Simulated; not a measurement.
# Cu2O6V2, PBE +U: a self-consistent calculation at fixed positions

Program: an electronic-structure code (development build), plane waves with its own PAW datasets. The cell matches entry 1530636 of the Crystallography Open Database, at 0.961 times its volume per atom.

## Input

Lengths are in Å, energies in eV and positions fractional. Keys for the starting density, mixing and convergence are left out.

```yaml
crystal:
  lattice:
    - [2.45044294, 1.41476318, 4.63327145]
    - [-2.45044294, 1.41476318, 4.63327145]
    - [0.0, -2.82952636, 4.63327145]
  atoms:
    - { symbol: Cu, position: [0.14183, 0.14183, 0.14183], spin: 1.0 }
    - { symbol: Cu, position: [0.85817, 0.85817, 0.85817], spin: 1.0 }
    - { symbol: O, position: [0.44695, 0.71405, 0.0685], spin: 0.0 }
    - { symbol: O, position: [0.0685, 0.44695, 0.71405], spin: 0.0 }
    - { symbol: O, position: [0.71405, 0.0685, 0.44695], spin: 0.0 }
    - { symbol: O, position: [0.55305, 0.28595, 0.9315], spin: 0.0 }
    - { symbol: O, position: [0.9315, 0.55305, 0.28595], spin: 0.0 }
    - { symbol: O, position: [0.28595, 0.9315, 0.55305], spin: 0.0 }
    - { symbol: V, position: [0.35471, 0.35471, 0.35471], spin: 2.0 }
    - { symbol: V, position: [0.64529, 0.64529, 0.64529], spin: 2.0 }
kpoints:
  mp_grid: { grid: [5, 5, 5], shift: [0.5, 0.5, 0.5] }
magnetization:
  spin_polarized: true
scf:
  occupations: { method: fermi_dirac }
hamiltonian:
  pseudopotentials: { kind: paw }
  xc: pbe
  hubbard:
    projectors: all-electron-ortho-atomic
    sites:
      - { species: Cu, l: d, u: 6.43, j: 0.47 }
      - { species: V, l: d, u: 7.0, j: 0.68 }
basis:
  ecutwfc: 420
```

## Result

- Free energy: -22466.6165 eV per cell, -2246.6616 eV per atom (its zero depends on the PAW datasets)
- Energy extrapolated to zero smearing: -22466.6034 eV per cell
- Valence electrons: 100
- k-points at the start of the run: 63 (the crystal's symmetry wasn't imposed)
- Spin: collinear
- Total spin moment of the cell: about 0.0 μB

Electrons near each atom are the smooth valence density's integral over a sphere (radii in Å: Cu 1.40, O 0.95, V 1.40). The spheres may overlap, only waves up to 11 Å⁻¹ are summed, and the values aren't ionic charges. The spin moments are the program's own, from other spheres that don't overlap.

| Atom | Electrons | Spin moment, μB |
|---|---|---|
| Cu 1 | 18.71 | -0.58 |
| Cu 2 | 18.71 | -0.58 |
| O 3 | 5.80 | -0.12 |
| O 4 | 5.81 | -0.12 |
| O 5 | 5.81 | -0.09 |
| O 6 | 5.80 | -0.12 |
| O 7 | 5.81 | -0.12 |
| O 8 | 5.81 | -0.09 |
| V 9 | 13.99 | 0.69 |
| V 10 | 13.99 | 0.69 |

Long-wave Fourier components of the smooth valence density, as its integral over the cell times exp(-iG·r), in electrons:

| h k l | d, Å | Re | Im |
|---|---|---|---|
| 1 1 1 | 4.633 | -6.69 | 0.00 |
| 0 1 0 | 4.059 | 5.68 | 0.00 |
| 1 0 0 | 4.059 | 5.68 | 0.00 |
| 0 0 1 | 4.059 | 5.68 | 0.00 |
| 0 1 1 | 3.622 | -13.7 | 0.00 |
| 1 0 1 | 3.622 | -13.7 | 0.00 |
| 1 1 0 | 3.622 | -13.7 | 0.00 |
| 1 2 1 | 2.689 | -36.6 | 0.00 |
| 2 1 1 | 2.689 | -36.5 | 0.00 |
| 1 1 2 | 2.689 | -36.5 | 0.00 |
| 1 -1 0 | 2.450 | 29.0 | 0.00 |
| 0 1 -1 | 2.450 | 29.0 | 0.00 |
| 1 0 -1 | 2.450 | 28.9 | 0.00 |
| 1 2 2 | 2.325 | -3.08 | 0.00 |

This state isn't known to be the ground state.
